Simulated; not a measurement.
# SrP6B2Sn, HSE06: a self-consistent calculation at fixed positions

Program: an electronic-structure code (development build), plane waves with its own PAW datasets. The cell is a known structure type with other elements put in, at an estimated volume. It was generated, and needn't be a real material.

## Input

Lengths are in Å, energies in eV and positions fractional. Keys for the starting density, mixing and convergence are left out.

```yaml
crystal:
  lattice:
    - [2.886093, 4.998857, 0.0]
    - [-2.886093, 4.998857, 0.0]
    - [-2.886093, 1.666282, 6.529579]
  atoms:
    - { symbol: Sr, position: [0.0, 0.0, 0.0] }
    - { symbol: P, position: [0.46, 0.213, 0.738] }
    - { symbol: P, position: [0.327, 0.722, 0.738] }
    - { symbol: P, position: [0.951, 0.589, 0.738] }
    - { symbol: P, position: [0.54, 0.787, 0.262] }
    - { symbol: P, position: [0.673, 0.278, 0.262] }
    - { symbol: P, position: [0.049, 0.411, 0.262] }
    - { symbol: B, position: [0.262, 0.476, 0.786] }
    - { symbol: B, position: [0.738, 0.524, 0.214] }
    - { symbol: Sn, position: [0.5, 0.0, 0.5] }
kpoints:
  mp_grid: { grid: [2, 3, 2], shift: [0, 0, 0] }
magnetization:
  spin_polarized: false
scf:
  occupations: { method: fermi_dirac, width: 0.0248 }
hamiltonian:
  pseudopotentials: { kind: paw }
  xc: hse06
basis:
  ecutwfc: 420
```

## Result

The hybrid ran on the mesh above. Its free energy and density were then corrected to a 4×4×3 mesh, by adding the change that a PBE run showed between the two meshes.

- Free energy: -14408.4636 eV per cell, -1440.8464 eV per atom (its zero depends on the PAW datasets)
- Valence electrons: 60
- k-points at the start of the run: 8
- Spin: not polarised

Electrons near each atom are the smooth valence density's integral over a sphere (radii in Å: Sr 1.40, P 1.39, B 1.15, Sn 1.40). The spheres may overlap, only waves up to 11 Å⁻¹ are summed, and the values aren't ionic charges.

| Atom | Electrons |
|---|---|
| Sr 1 | 8.06 |
| P 2 | 5.10 |
| P 3 | 5.10 |
| P 4 | 5.10 |
| P 5 | 5.10 |
| P 6 | 5.10 |
| P 7 | 5.10 |
| B 8 | 4.61 |
| B 9 | 4.61 |
| Sn 10 | 12.66 |

Long-wave Fourier components of the smooth valence density, as its integral over the cell times exp(-iG·r), in electrons:

| h k l | d, Å | Re | Im |
|---|---|---|---|
| 0 0 1 | 6.530 | -4.68 | 0.00 |
| 0 1 1 | 4.844 | -7.53 | 0.00 |
| 1 1 0 | 4.844 | -7.52 | 0.00 |
| 1 0 0 | 4.844 | -7.54 | 0.00 |
| 1 1 1 | 4.452 | 7.82 | 0.00 |
| 0 1 0 | 4.452 | 7.82 | 0.00 |
| 1 0 -1 | 4.452 | 7.82 | 0.00 |
| 0 1 2 | 3.498 | 22.1 | 0.00 |
| 1 0 1 | 3.498 | 22.0 | 0.00 |
| 1 1 -1 | 3.498 | 22.0 | 0.00 |
| 0 0 2 | 3.265 | -1.75 | 0.00 |
| 0 1 -1 | 3.084 | -2.49 | 0.00 |
| 1 0 -2 | 3.084 | -2.52 | 0.00 |
| 1 1 2 | 3.084 | -2.50 | 0.00 |

This state isn't known to be the ground state.
